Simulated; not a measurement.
# C4W4BeS, PBEsol: a self-consistent calculation at fixed positions

Program: an electronic-structure code (development build), plane waves with its own PAW datasets. The cell is a stack of two films. It was generated, and needn't be a real material.

## Input

Lengths are in Å, energies in eV and positions fractional. Keys for the starting density, mixing and convergence are left out.

```yaml
crystal:
  lattice:
    - [3.274144, 0.026832, -0.040783]
    - [1.660309, 2.761933, -0.059076]
    - [-0.151251, -0.165663, 11.783395]
  atoms:
    - { symbol: C, position: [0.433665, 0.758845, 0.039589] }
    - { symbol: C, position: [0.740195, 0.102105, 0.210985] }
    - { symbol: C, position: [0.09792, 0.420787, 0.372986] }
    - { symbol: C, position: [0.421027, 0.772972, 0.536588] }
    - { symbol: W, position: [0.055977, 0.48201, 0.123019] }
    - { symbol: W, position: [0.423234, 0.765335, 0.286222] }
    - { symbol: W, position: [0.759462, 0.082121, 0.454944] }
    - { symbol: W, position: [0.075871, 0.440884, 0.620975] }
    - { symbol: Be, position: [0.955348, 0.937383, 0.813468] }
    - { symbol: S, position: [0.298639, 0.248095, 0.88434] }
kpoints:
  mp_grid: { grid: [6, 7, 2], shift: [0.5, 0.0, 0.5] }
magnetization:
  spin_polarized: false
scf:
  occupations: { method: fermi_dirac }
  lower_state_search: "off"
hamiltonian:
  pseudopotentials: { kind: paw }
  xc: pbesol
basis:
  ecutwfc: 420
```

## Result

- Free energy: -42980.4516 eV per cell, -4298.0452 eV per atom (its zero depends on the PAW datasets)
- Energy extrapolated to zero smearing: -42980.3751 eV per cell
- Valence electrons: 80
- k-points at the start of the run: 42
- Spin: not polarised

Electrons near each atom are the smooth valence density's integral over a sphere (radii in Å: C 1.06, W 1.40, Be 1.31, S 1.32). The spheres may overlap, only waves up to 11 Å⁻¹ are summed, and the values aren't ionic charges.

| Atom | Electrons |
|---|---|
| C 1 | 3.85 |
| C 2 | 4.48 |
| C 3 | 4.42 |
| C 4 | 4.38 |
| W 5 | 13.35 |
| W 6 | 13.74 |
| W 7 | 13.67 |
| W 8 | 12.82 |
| Be 9 | 2.50 |
| S 10 | 5.51 |

Long-wave Fourier components of the smooth valence density, as its integral over the cell times exp(-iG·r), in electrons:

| h k l | d, Å | Re | Im |
|---|---|---|---|
| 0 0 1 | 11.777 | -12.7 | -17.9 |
| 0 0 2 | 5.889 | 2.81 | -7.38 |
| 0 0 3 | 3.926 | -3.58 | 3.25 |
| 0 0 4 | 2.944 | -7.64 | -2.32 |
| 1 1 0 | 2.832 | -8.44 | 0.74 |
| 1 0 0 | 2.792 | 4.28 | -4.69 |
| 1 1 -1 | 2.776 | -0.88 | 1.75 |
| 0 1 0 | 2.747 | -5.55 | 0.16 |
| 1 1 1 | 2.731 | -5.97 | -6.54 |
| 1 0 -1 | 2.721 | -2.29 | -9.00 |
| 1 0 1 | 2.713 | 1.34 | -0.73 |
| 0 1 -1 | 2.692 | -9.89 | 3.35 |
| 0 1 1 | 2.659 | 1.68 | 0.02 |
| 1 1 -2 | 2.589 | 0.24 | -5.27 |

This state isn't known to be the ground state.
